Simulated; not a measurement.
# Bi2Ru2O8, LDA: a self-consistent calculation at fixed positions

Program: an electronic-structure code (development build), plane waves with its own PAW datasets. The cell is a known structure type with other elements put in, at an estimated volume. It was generated, and needn't be a real material.

## Input

Lengths are in Å, energies in eV and positions fractional. Keys for the starting density, mixing and convergence are left out.

```yaml
crystal:
  lattice:
    - [3.91434736, 0.0, 0.0]
    - [1.95717368, -7.51162127, 0.0]
    - [0.0, 0.0, -5.62017681]
  atoms:
    - { symbol: Bi, position: [0.3183, 0.3634, 0.75] }
    - { symbol: Bi, position: [0.6817, 0.6366, 0.25] }
    - { symbol: Ru, position: [0.0819, 0.8362, 0.75] }
    - { symbol: Ru, position: [0.9181, 0.1638, 0.25] }
    - { symbol: O, position: [0.0, 0.0, 0.0] }
    - { symbol: O, position: [0.0, 0.0, 0.5] }
    - { symbol: O, position: [0.6105, 0.779, 0.75] }
    - { symbol: O, position: [0.3895, 0.221, 0.25] }
    - { symbol: O, position: [0.1763, 0.6474, 0.513] }
    - { symbol: O, position: [0.8237, 0.3526, 0.013] }
    - { symbol: O, position: [0.8237, 0.3526, 0.487] }
    - { symbol: O, position: [0.1763, 0.6474, 0.987] }
kpoints:
  mp_grid: { grid: [5, 3, 3], shift: [0.5, 0.0, 0.5] }
magnetization:
  spin_polarized: false
scf:
  occupations: { method: fermi_dirac }
  lower_state_search: "off"
hamiltonian:
  pseudopotentials: { kind: paw }
  xc: lda
basis:
  ecutwfc: 420
```

## Result

- Free energy: -40122.1509 eV per cell, -3343.5126 eV per atom (its zero depends on the PAW datasets)
- Energy extrapolated to zero smearing: -40122.0457 eV per cell
- Valence electrons: 110
- k-points at the start of the run: 16
- Spin: not polarised

Electrons near each atom are the smooth valence density's integral over a sphere (radii in Å: Bi 1.40, Ru 1.40, O 0.95). The spheres may overlap, only waves up to 11 Å⁻¹ are summed, and the values aren't ionic charges.

| Atom | Electrons |
|---|---|
| Bi 1 | 12.48 |
| Bi 2 | 12.48 |
| Ru 3 | 16.03 |
| Ru 4 | 16.03 |
| O 5 | 5.67 |
| O 6 | 5.67 |
| O 7 | 5.58 |
| O 8 | 5.58 |
| O 9 | 5.61 |
| O 10 | 5.61 |
| O 11 | 5.61 |
| O 12 | 5.61 |

Long-wave Fourier components of the smooth valence density, as its integral over the cell times exp(-iG·r), in electrons:

| h k l | d, Å | Re | Im |
|---|---|---|---|
| 0 1 0 | 7.512 | -2.57 | 0.00 |
| 0 1 1 | 4.500 | -16.7 | 0.00 |
| 0 1 -1 | 4.500 | 16.7 | 0.00 |
| 1 0 0 | 3.788 | 22.6 | 0.00 |
| 1 1 0 | 3.788 | 22.6 | 0.00 |
| 0 2 0 | 3.756 | -18.1 | 0.00 |
| 1 0 1 | 3.141 | 19.9 | 0.00 |
| 1 0 -1 | 3.141 | -19.9 | 0.00 |
| 1 1 1 | 3.141 | -19.9 | 0.00 |
| 1 1 -1 | 3.141 | 19.9 | 0.00 |
| 0 2 1 | 3.123 | -35.1 | 0.00 |
| 0 2 -1 | 3.123 | 35.1 | 0.00 |
| 1 2 0 | 3.084 | 11.6 | 0.00 |
| 1 -1 0 | 3.084 | 11.6 | 0.00 |

This state isn't known to be the ground state.
